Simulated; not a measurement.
# CdBr2, PBE: a self-consistent calculation at fixed positions

Program: an electronic-structure code (development build), plane waves with its own PAW datasets. The system is an isolated atom, molecule or cluster in a periodic box.

## Input

Lengths are in Å, energies in eV and positions fractional. Keys for the starting density, mixing and convergence are left out.

```yaml
crystal:
  lattice:
    - [11.534646, 0.0, 0.0]
    - [0.0, 14.345288, 0.0]
    - [0.0, 0.0, 13.526723]
  atoms:
    - { symbol: Cd, position: [0.474633813, 0.442326954, 0.595265385] }
    - { symbol: Br, position: [0.516804911, 0.618360185, 0.553156825] }
    - { symbol: Br, position: [0.525366187, 0.381639815, 0.404734615] }
kpoints:
  mp_grid: { grid: [1, 1, 1], shift: [0.0, 0.0, 0.0] }
magnetization:
  spin_polarized: true
scf:
  occupations: { method: gaussian, width: 0.0137 }
hamiltonian:
  pseudopotentials: { kind: paw }
  xc: pbe
total_charge: 1
basis:
  ecutwfc: 420
```

## Result

- Free energy: -13813.5890 eV per cell, -4604.5297 eV per atom (its zero depends on the PAW datasets)
- Energy extrapolated to zero smearing: -13813.5890 eV per cell
- Valence electrons: 33
- k-points at the start of the run: 1
- Spin: collinear
- Total spin moment of the cell: about -1.0 μB

Electrons near each atom are the smooth valence density's integral over a sphere (radii in Å: Cd 1.40, Br 1.40). The spheres may overlap, only waves up to 11 Å⁻¹ are summed, and the values aren't ionic charges. The spin moments are the program's own, from other spheres that don't overlap.

| Atom | Electrons | Spin moment, μB |
|---|---|---|
| Cd 1 | 18.38 | 0.01 |
| Br 2 | 5.79 | -0.32 |
| Br 3 | 5.74 | -0.44 |

Long-wave Fourier components of the smooth valence density, as its integral over the cell times exp(-iG·r), in electrons:

| h k l | d, Å | Re | Im |
|---|---|---|---|
| 0 1 0 | 14.345 | -27.5 | -6.63 |
| 0 0 1 | 13.527 | -27.3 | 9.02 |
| 1 0 0 | 11.535 | -31.3 | -1.24 |
| 0 1 1 | 9.841 | 22.5 | -3.69 |
| 0 1 -1 | 9.841 | 22.9 | 13.6 |
| 1 1 0 | 8.989 | 25.4 | 7.85 |
| 1 -1 0 | 8.989 | 26.9 | -4.87 |
| 1 0 1 | 8.777 | 27.8 | -7.79 |
| 1 0 -1 | 8.777 | 24.0 | 9.72 |
| 1 1 1 | 7.487 | -22.6 | 1.40 |
| 1 1 -1 | 7.487 | -19.2 | -13.2 |
| 1 -1 1 | 7.487 | -24.0 | 13.0 |
| 1 -1 -1 | 7.487 | -20.5 | -5.83 |
| 0 2 0 | 7.173 | 14.6 | 11.7 |

This state isn't known to be the ground state.
